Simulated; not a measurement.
# Os2YSi2, a composed functional: a self-consistent calculation at fixed positions

Program: an electronic-structure code (development build), plane waves with its own PAW datasets. The cell is a crystal's, with a point defect. It was generated, and needn't be a real material.

## Input

Lengths are in Å, energies in eV and positions fractional. Keys for the starting density, mixing and convergence are left out.

```yaml
crystal:
  lattice:
    - [0.014317, 4.079328, 0.012945]
    - [4.125748, 0.014317, 0.009148]
    - [2.059403, 2.031782, -4.645651]
  atoms:
    - { symbol: Os, position: [0.754808, 0.253346, 0.488159] }
    - { symbol: Os, position: [0.253072, 0.751037, 0.493692] }
    - { symbol: "Y", position: [0.999902, 0.00882, 0.003018] }
    - { symbol: Si, position: [0.36853, 0.374352, 0.247427] }
    - { symbol: Si, position: [0.624634, 0.623658, 0.743569] }
kpoints:
  mp_grid: { grid: [3, 3, 3], shift: [0, 0, 0] }
magnetization:
  spin_polarized: false
scf:
  occupations: { method: fermi_dirac, width: 0.0182 }
hamiltonian:
  pseudopotentials: { kind: paw }
  xc:
    exchange: pbe
    correlation: pbe
    exx: { coeff: 0.249, omega: 0.279 }
basis:
  ecutwfc: 420
```

## Result

The hybrid ran on the mesh above. Its free energy and density were then corrected to a 5×5×4 mesh, by adding the change that a PBE run showed between the two meshes.

- Free energy: -27899.2152 eV per cell, -5579.8430 eV per atom (its zero depends on the PAW datasets)
- Valence electrons: 51
- k-points at the start of the run: 14
- Spin: not polarised

Electrons near each atom are the smooth valence density's integral over a sphere (radii in Å: Os 1.40, Y 1.40, Si 1.40). The spheres may overlap, only waves up to 11 Å⁻¹ are summed, and the values aren't ionic charges.

| Atom | Electrons |
|---|---|
| Os 1 | 15.34 |
| Os 2 | 15.33 |
| Y 3 | 8.92 |
| Si 4 | 4.42 |
| Si 5 | 4.32 |

Long-wave Fourier components of the smooth valence density, as its integral over the cell times exp(-iG·r), in electrons:

| h k l | d, Å | Re | Im |
|---|---|---|---|
| 0 0 1 | 4.657 | -17.4 | -1.60 |
| 0 1 0 | 3.778 | 3.86 | -0.39 |
| 0 1 1 | 3.766 | 3.83 | -0.59 |
| 1 0 0 | 3.745 | 4.21 | -0.06 |
| 1 0 1 | 3.728 | 4.28 | -0.24 |
| 1 1 1 | 2.911 | -10.7 | -0.58 |
| 1 -1 0 | 2.891 | -10.6 | 0.52 |
| 0 1 -1 | 2.486 | 5.24 | -0.19 |
| 1 0 -1 | 2.478 | 4.52 | 0.10 |
| 1 1 0 | 2.477 | 18.4 | -0.79 |
| 0 1 2 | 2.475 | 5.23 | -0.28 |
| 1 0 2 | 2.463 | 4.35 | -0.12 |
| 1 1 2 | 2.460 | 18.2 | 0.70 |
| 1 -1 -1 | 2.458 | 18.2 | -0.68 |

This state isn't known to be the ground state.
